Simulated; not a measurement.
# Ba2O6MnH, r2SCAN: a self-consistent calculation at fixed positions

Program: an electronic-structure code (development build), plane waves with its own PAW datasets. The cell is a known structure type with other elements put in, then strained and with its atoms displaced. It was generated, and needn't be a real material.

## Input

Lengths are in Å, energies in eV and positions fractional. Keys for the starting density, mixing and convergence are left out.

```yaml
crystal:
  lattice:
    - [-0.052449, 4.227001, 4.125965]
    - [3.999196, 0.026188, 4.047328]
    - [3.888485, 4.037653, 0.136899]
  atoms:
    - { symbol: Ba, position: [0.248076, 0.238736, 0.304848] }
    - { symbol: Ba, position: [0.742735, 0.813942, 0.73574] }
    - { symbol: O, position: [0.772116, 0.227312, 0.233431] }
    - { symbol: O, position: [0.259181, 0.741281, 0.235368] }
    - { symbol: O, position: [0.269394, 0.804049, 0.738482] }
    - { symbol: O, position: [0.810178, 0.19909, 0.746773] }
    - { symbol: O, position: [0.255811, 0.246941, 0.738796] }
    - { symbol: O, position: [0.803471, 0.726178, 0.262507] }
    - { symbol: Mn, position: [0.97465, 0.988643, 0.037137], spin: 4.5 }
    - { symbol: H, position: [0.498193, 0.507388, 0.516809] }
kpoints:
  mp_grid: { grid: [4, 4, 4], shift: [0.0, 0.5, 0.5] }
magnetization:
  spin_polarized: true
scf:
  occupations: { method: fermi_dirac }
hamiltonian:
  pseudopotentials: { kind: paw }
  xc: r2scan
basis:
  ecutwfc: 500
```

## Result

- Free energy: -19258.6789 eV per cell, -1925.8679 eV per atom (its zero depends on the PAW datasets)
- Energy extrapolated to zero smearing: -19258.6040 eV per cell
- Valence electrons: 72
- k-points at the start of the run: 32
- Spin: collinear
- Total spin moment of the cell: about 0.0 μB

Electrons near each atom are the smooth valence density's integral over a sphere (radii in Å: Ba 1.40, O 0.95, Mn 1.40, H 0.66). The spheres may overlap, only waves up to 11 Å⁻¹ are summed, and the values aren't ionic charges. The spin moments are the program's own, from other spheres that don't overlap.

| Atom | Electrons | Spin moment, μB |
|---|---|---|
| Ba 1 | 7.47 | -0.01 |
| Ba 2 | 7.44 | -0.01 |
| O 3 | 5.64 | -0.12 |
| O 4 | 5.49 | -0.55 |
| O 5 | 5.52 | -0.57 |
| O 6 | 5.62 | -0.24 |
| O 7 | 5.46 | -0.67 |
| O 8 | 5.62 | -0.10 |
| Mn 9 | 16.05 | 1.81 |
| H 10 | 0.31 | 0.24 |

Long-wave Fourier components of the smooth valence density, as its integral over the cell times exp(-iG·r), in electrons:

| h k l | d, Å | Re | Im |
|---|---|---|---|
| 1 0 0 | 4.777 | 14.8 | 1.30 |
| 1 1 1 | 4.698 | 16.7 | -0.42 |
| 0 1 0 | 4.660 | 17.7 | 0.34 |
| 0 0 1 | 4.492 | 8.45 | -2.42 |
| 1 0 1 | 4.112 | 12.1 | -0.59 |
| 1 1 0 | 4.014 | 11.6 | 2.54 |
| 0 1 1 | 3.967 | 12.3 | 4.40 |
| 2 1 1 | 2.952 | 8.61 | 1.81 |
| 1 -1 0 | 2.915 | 8.62 | 3.47 |
| 1 2 1 | 2.845 | 8.08 | 1.92 |
| 1 0 -1 | 2.799 | 6.70 | 5.85 |
| 0 1 -1 | 2.799 | 6.45 | -0.64 |
| 1 1 2 | 2.799 | 6.73 | -5.79 |
| 2 0 1 | 2.529 | 9.93 | 0.73 |

This state isn't known to be the ground state.
